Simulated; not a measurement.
# SbYbPdH2Al2Sr, r2SCAN: a self-consistent calculation at fixed positions

Program: an electronic-structure code (development build), plane waves with its own PAW datasets. The cell is a stack of two films. It was generated, and needn't be a real material.

## Input

Lengths are in Å, energies in eV and positions fractional. Keys for the starting density, mixing and convergence are left out.

```yaml
crystal:
  lattice:
    - [4.680145, 0.00836, 0.018458]
    - [2.332831, -4.094509, 0.031057]
    - [0.035642, -0.048669, 8.665643]
  atoms:
    - { symbol: Sb, position: [0.661138, 0.924713, 0.061036] }
    - { symbol: Yb, position: [0.317737, 0.603575, 0.272702] }
    - { symbol: Pd, position: [0.630421, 0.951722, 0.378395] }
    - { symbol: H, position: [0.660637, 0.297414, 0.651256] }
    - { symbol: H, position: [0.977382, 0.627584, 0.547505] }
    - { symbol: Al, position: [0.644379, 0.298919, 0.846053] }
    - { symbol: Al, position: [0.984135, 0.638439, 0.890462] }
    - { symbol: Sr, position: [0.314418, 0.967504, 0.604128] }
kpoints:
  mp_grid: { grid: [5, 5, 2], shift: [0.5, 0.5, 0.5] }
magnetization:
  spin_polarized: false
scf:
  occupations: { method: fermi_dirac }
  lower_state_search: standard
hamiltonian:
  pseudopotentials: { kind: paw }
  xc: r2scan
basis:
  ecutwfc: 500
```

## Result

- Free energy: -31957.0011 eV per cell, -3994.6251 eV per atom (its zero depends on the PAW datasets)
- Energy extrapolated to zero smearing: -31956.9090 eV per cell
- Valence electrons: 75
- k-points at the start of the run: 25
- Spin: not polarised

Electrons near each atom are the smooth valence density's integral over a sphere (radii in Å: Sb 1.40, Yb 1.40, Pd 1.40, H 0.66, Al 1.40, Sr 1.40). The spheres may overlap, only waves up to 11 Å⁻¹ are summed, and the values aren't ionic charges.

| Atom | Electrons |
|---|---|
| Sb 1 | 13.55 |
| Yb 2 | 22.04 |
| Pd 3 | 17.48 |
| H 4 | 0.66 |
| H 5 | 0.58 |
| Al 6 | 2.23 |
| Al 7 | 2.57 |
| Sr 8 | 8.18 |

Long-wave Fourier components of the smooth valence density, as its integral over the cell times exp(-iG·r), in electrons:

| h k l | d, Å | Re | Im |
|---|---|---|---|
| 0 0 1 | 8.665 | -7.76 | -29.3 |
| 0 0 2 | 4.332 | -7.97 | 7.20 |
| 0 1 0 | 4.098 | 12.3 | 21.6 |
| 1 0 0 | 4.071 | -24.9 | -1.44 |
| 1 1 0 | 4.058 | -5.84 | 17.5 |
| 0 1 1 | 3.721 | 12.5 | 3.35 |
| 1 1 1 | 3.693 | 16.5 | -0.91 |
| 0 1 -1 | 3.689 | -18.5 | -5.35 |
| 1 0 1 | 3.687 | -0.16 | 22.2 |
| 1 0 -1 | 3.682 | 8.82 | -7.03 |
| 1 1 -1 | 3.658 | -18.4 | 7.77 |
| 0 1 2 | 2.994 | 16.6 | -7.68 |
| 1 1 2 | 2.980 | -30.1 | -5.02 |
| 1 0 2 | 2.969 | 0.35 | 14.1 |

This state isn't known to be the ground state.
